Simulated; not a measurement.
# ZrO2, r2SCAN: a self-consistent calculation at fixed positions

Program: an electronic-structure code (development build), plane waves with its own PAW datasets. The cell matches entry 1521753 of the Crystallography Open Database, at 1.008 times its volume per atom.

## Input

Lengths are in Å, energies in eV and positions fractional. Keys for the starting density, mixing and convergence are left out.

```yaml
crystal:
  lattice:
    - [0.0, 2.55197821, 2.55197821]
    - [2.55197821, 0.0, 2.55197821]
    - [2.55197821, 2.55197821, 0.0]
  atoms:
    - { symbol: Zr, position: [0.0, 0.0, 0.0] }
    - { symbol: O, position: [0.25, 0.25, 0.25] }
    - { symbol: O, position: [0.75, 0.75, 0.75] }
kpoints:
  mp_grid: { grid: [6, 6, 6], shift: [0.0, 0.0, 0.0] }
magnetization:
  spin_polarized: false
scf:
  occupations: { method: fermi_dirac }
  lower_state_search: "off"
hamiltonian:
  pseudopotentials: { kind: paw }
  xc: r2scan
basis:
  ecutwfc: 500
```

## Result

- Free energy: -5338.0574 eV per cell, -1779.3525 eV per atom (its zero depends on the PAW datasets)
- Energy extrapolated to zero smearing: -5338.0574 eV per cell
- Valence electrons: 24
- k-points at the start of the run: 16
- Spin: not polarised

Electrons near each atom are the smooth valence density's integral over a sphere (radii in Å: Zr 1.40, O 0.95). The spheres may overlap, only waves up to 11 Å⁻¹ are summed, and the values aren't ionic charges.

| Atom | Electrons |
|---|---|
| Zr 1 | 10.09 |
| O 2 | 5.83 |
| O 3 | 5.83 |

Long-wave Fourier components of the smooth valence density, as its integral over the cell times exp(-iG·r), in electrons:

| h k l | d, Å | Re | Im |
|---|---|---|---|
| 0 0 1 | 2.947 | 5.72 | 0.00 |
| 0 1 0 | 2.947 | 5.72 | 0.00 |
| 1 0 0 | 2.947 | 5.72 | 0.00 |
| 1 1 1 | 2.947 | 5.72 | 0.00 |
| 0 1 1 | 2.552 | -3.39 | 0.00 |
| 1 0 1 | 2.552 | -3.39 | 0.00 |
| 1 1 0 | 2.552 | -3.39 | 0.00 |
| 1 2 1 | 1.804 | 7.78 | 0.00 |
| 2 1 1 | 1.804 | 7.78 | 0.00 |
| 0 1 -1 | 1.804 | 7.78 | 0.00 |
| 1 0 -1 | 1.804 | 7.78 | 0.00 |
| 1 1 2 | 1.804 | 7.78 | 0.00 |
| 1 -1 0 | 1.804 | 7.78 | 0.00 |
| 0 1 2 | 1.539 | 1.56 | 0.00 |

This state isn't known to be the ground state.
